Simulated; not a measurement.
# Hg3La, PBE: a self-consistent calculation at fixed positions

Program: an electronic-structure code (development build), plane waves with its own PAW datasets. The cell is a known structure type with other elements put in, then strained and with its atoms displaced. It was generated, and needn't be a real material.

## Input

Lengths are in Å, energies in eV and positions fractional. Keys for the starting density, mixing and convergence are left out.

```yaml
crystal:
  lattice:
    - [-0.099853, 4.205847, 4.184575]
    - [3.951374, -0.035965, 4.120687]
    - [3.955677, 4.146261, -0.040267]
  atoms:
    - { symbol: Hg, position: [0.235557, 0.265832, 0.252142] }
    - { symbol: Hg, position: [0.761518, 0.751087, 0.748904] }
    - { symbol: Hg, position: [0.502757, 0.498581, 0.51144] }
    - { symbol: La, position: [0.9984, 0.035125, 0.988098] }
kpoints:
  mp_grid: { grid: [4, 4, 4], shift: [0.5, 0.0, 0.0] }
magnetization:
  spin_polarized: false
scf:
  occupations: { method: fermi_dirac, width: 0.0398 }
  lower_state_search: "off"
hamiltonian:
  pseudopotentials: { kind: paw }
  xc: pbe
basis:
  ecutwfc: 420
```

## Result

- Free energy: -47691.1390 eV per cell, -11922.7847 eV per atom (its zero depends on the PAW datasets)
- Energy extrapolated to zero smearing: -47691.1305 eV per cell
- Valence electrons: 71
- k-points at the start of the run: 32
- Spin: not polarised

Electrons near each atom are the smooth valence density's integral over a sphere (radii in Å: Hg 1.40, La 1.40). The spheres may overlap, only waves up to 11 Å⁻¹ are summed, and the values aren't ionic charges.

| Atom | Electrons |
|---|---|
| Hg 1 | 18.49 |
| Hg 2 | 18.49 |
| Hg 3 | 18.43 |
| La 4 | 8.05 |

Long-wave Fourier components of the smooth valence density, as its integral over the cell times exp(-iG·r), in electrons:

| h k l | d, Å | Re | Im |
|---|---|---|---|
| 1 0 0 | 4.845 | -6.90 | 0.38 |
| 0 0 1 | 4.752 | -9.89 | 1.70 |
| 0 1 0 | 4.745 | -11.3 | -1.58 |
| 1 1 1 | 4.688 | -10.4 | 0.42 |
| 1 0 1 | 4.193 | -9.44 | -1.03 |
| 1 1 0 | 4.172 | -9.52 | -0.07 |
| 0 1 1 | 4.002 | -9.40 | -0.10 |
| 2 1 1 | 2.965 | 40.7 | -2.63 |
| 0 1 -1 | 2.950 | 40.5 | -1.34 |
| 1 -1 0 | 2.929 | 40.2 | 2.05 |
| 1 0 -1 | 2.925 | 40.3 | 0.73 |
| 1 1 2 | 2.862 | 39.4 | -3.25 |
| 1 2 1 | 2.852 | 39.0 | -4.50 |
| 2 0 1 | 2.543 | -10.9 | 1.37 |

This state isn't known to be the ground state.
